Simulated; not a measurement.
# SbSe4Na3, PBE: a self-consistent calculation at fixed positions

Program: an electronic-structure code (development build), plane waves with its own PAW datasets. The cell is strained, with displaced atoms. It was generated, and needn't be a real material.

## Input

Lengths are in Å, energies in eV and positions fractional. Keys for the starting density, mixing and convergence are left out.

```yaml
crystal:
  lattice:
    - [-3.919557, 3.967484, 3.877249]
    - [3.909501, -3.912829, 3.812539]
    - [3.583362, 3.576634, -3.822594]
  atoms:
    - { symbol: Sb, position: [0.979146, 0.967749, 0.983241] }
    - { symbol: Se, position: [0.352269, 0.386268, 0.343458] }
    - { symbol: Se, position: [0.632202, 0.980595, 0.006191] }
    - { symbol: Se, position: [0.006023, 0.018772, 0.669477] }
    - { symbol: Se, position: [0.00548, 0.623705, 0.040011] }
    - { symbol: Na, position: [0.003346, 0.564144, 0.53593] }
    - { symbol: Na, position: [0.47469, 0.001592, 0.508531] }
    - { symbol: Na, position: [0.444185, 0.49289, 0.981424] }
kpoints:
  mp_grid: { grid: [4, 4, 4], shift: [0.5, 0.5, 0.0] }
magnetization:
  spin_polarized: false
scf:
  occupations: { method: fermi_dirac }
  lower_state_search: "off"
hamiltonian:
  pseudopotentials: { kind: paw }
  xc: pbe
basis:
  ecutwfc: 420
```

## Result

- Free energy: -32824.3717 eV per cell, -4103.0465 eV per atom (its zero depends on the PAW datasets)
- Energy extrapolated to zero smearing: -32824.3716 eV per cell
- Valence electrons: 106
- k-points at the start of the run: 32
- Spin: not polarised

Electrons near each atom are the smooth valence density's integral over a sphere (radii in Å: Sb 1.40, Se 1.40, Na 1.40). The spheres may overlap, only waves up to 11 Å⁻¹ are summed, and the values aren't ionic charges.

| Atom | Electrons |
|---|---|
| Sb 1 | 13.49 |
| Se 2 | 15.04 |
| Se 3 | 15.05 |
| Se 4 | 15.33 |
| Se 5 | 15.00 |
| Na 6 | 8.19 |
| Na 7 | 8.19 |
| Na 8 | 8.23 |

Long-wave Fourier components of the smooth valence density, as the integral over the cell of the density times exp(-iG·r), in electrons:

| h k l | d, Å | Re | Im |
|---|---|---|---|
| 1 -1 0 | 5.554 | 14.1 | 3.34 |
| 1 0 0 | 5.415 | 15.0 | -4.45 |
| 1 0 -1 | 5.363 | 15.1 | -1.22 |
| 0 1 0 | 5.354 | 11.9 | 5.82 |
| 0 1 -1 | 5.339 | 11.2 | -5.82 |
| 0 0 1 | 5.078 | 17.2 | 0.87 |
| 1 1 -1 | 3.845 | -6.78 | 1.18 |
| 1 -1 1 | 3.760 | 1.98 | 8.58 |
| 1 -1 -1 | 3.735 | 1.79 | 2.08 |
| 2 -1 0 | 3.192 | -0.52 | -32.3 |
| 2 0 -1 | 3.179 | -1.28 | -26.1 |
| 2 -1 -1 | 3.173 | 0.26 | -31.6 |
| 1 -2 1 | 3.159 | 4.77 | 28.0 |
| 1 -2 0 | 3.154 | -3.29 | 28.2 |

This state isn't known to be the ground state.
